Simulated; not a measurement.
# SmCl2, PBE +U with spin-orbit coupling: a self-consistent calculation at fixed positions

Program: an electronic-structure code (development build), plane waves with its own PAW datasets. The cell is a known structure type with other elements put in, at an estimated volume, with no exact symmetry. It was generated, and needn't be a real material.

## Input

Lengths are in Å, energies in eV and positions fractional. Keys for the starting density, mixing and convergence are left out.

```yaml
crystal:
  lattice:
    - [0.0, 3.40422508, 3.40422508]
    - [3.40422508, 0.0, 3.40422508]
    - [3.40422508, 3.40422508, 0.0]
  atoms:
    - { symbol: Sm, position: [0.98336257, 0.023273227, 0.005748036] }
    - { symbol: Cl, position: [0.213538767, 0.270656343, 0.246861454] }
    - { symbol: Cl, position: [0.752090568, 0.773119663, 0.720107595] }
kpoints:
  mp_grid: { grid: [5, 5, 5], shift: [0.0, 0.0, 0.0] }
magnetization:
  noncollinear: true
  spin_orbit: true
scf:
  occupations: { method: gaussian, width: 0.0285 }
hamiltonian:
  pseudopotentials: { kind: paw_fr }
  xc: pbe
  hubbard:
    projectors: all-electron-ortho-atomic
    sites: [{ species: Sm, l: f, u_eff: 4.62 }]
basis:
  ecutwfc: 420
```

## Result

- Free energy: -10414.3805 eV per cell, -3471.4602 eV per atom (its zero depends on the PAW datasets)
- Energy extrapolated to zero smearing: -10414.3805 eV per cell
- Valence electrons: 30
- k-points at the start of the run: 63
- Spin: spinor wavefunctions, with every site's spin moment under 0.01 μB

Electrons near each atom are the smooth valence density's integral over a sphere (radii in Å: Sm 1.40, Cl 1.28). The spheres may overlap, only waves up to 11 Å⁻¹ are summed, and the values aren't ionic charges.

| Atom | Electrons |
|---|---|
| Sm 1 | 13.78 |
| Cl 2 | 6.29 |
| Cl 3 | 6.29 |

Eigenvalues of the Hubbard occupation matrices (spin and orbital together):

- Sm 1 4f: 0.00 0.00 0.00 0.00 0.00 0.00 0.01 0.01 0.99 0.99 0.99 0.99 0.99 0.99

Long-wave Fourier components of the smooth valence density, as its integral over the cell times exp(-iG·r), in electrons:

| h k l | d, Å | Re | Im |
|---|---|---|---|
| 0 0 1 | 3.931 | 10.1 | -0.47 |
| 0 1 0 | 3.931 | 10.9 | -1.60 |
| 1 0 0 | 3.931 | 12.0 | 1.26 |
| 1 1 1 | 3.931 | 10.4 | -0.88 |
| 0 1 1 | 3.404 | 1.38 | -1.52 |
| 1 0 1 | 3.404 | 1.68 | -1.10 |
| 1 1 0 | 3.404 | 1.57 | -0.17 |
| 0 1 -1 | 2.407 | 11.6 | -1.90 |
| 1 0 -1 | 2.407 | 11.6 | 1.00 |
| 1 1 2 | 2.407 | 11.6 | 0.05 |
| 1 2 1 | 2.407 | 11.6 | -1.85 |
| 1 -1 0 | 2.407 | 11.4 | 2.89 |
| 2 1 1 | 2.407 | 11.6 | 1.04 |
| 0 1 2 | 2.053 | 5.88 | -1.16 |

A later search on this cell and these settings reached a lower state, so the state above isn't the ground state. An open f shell has many self-consistent states, and a run often ends in a higher one.
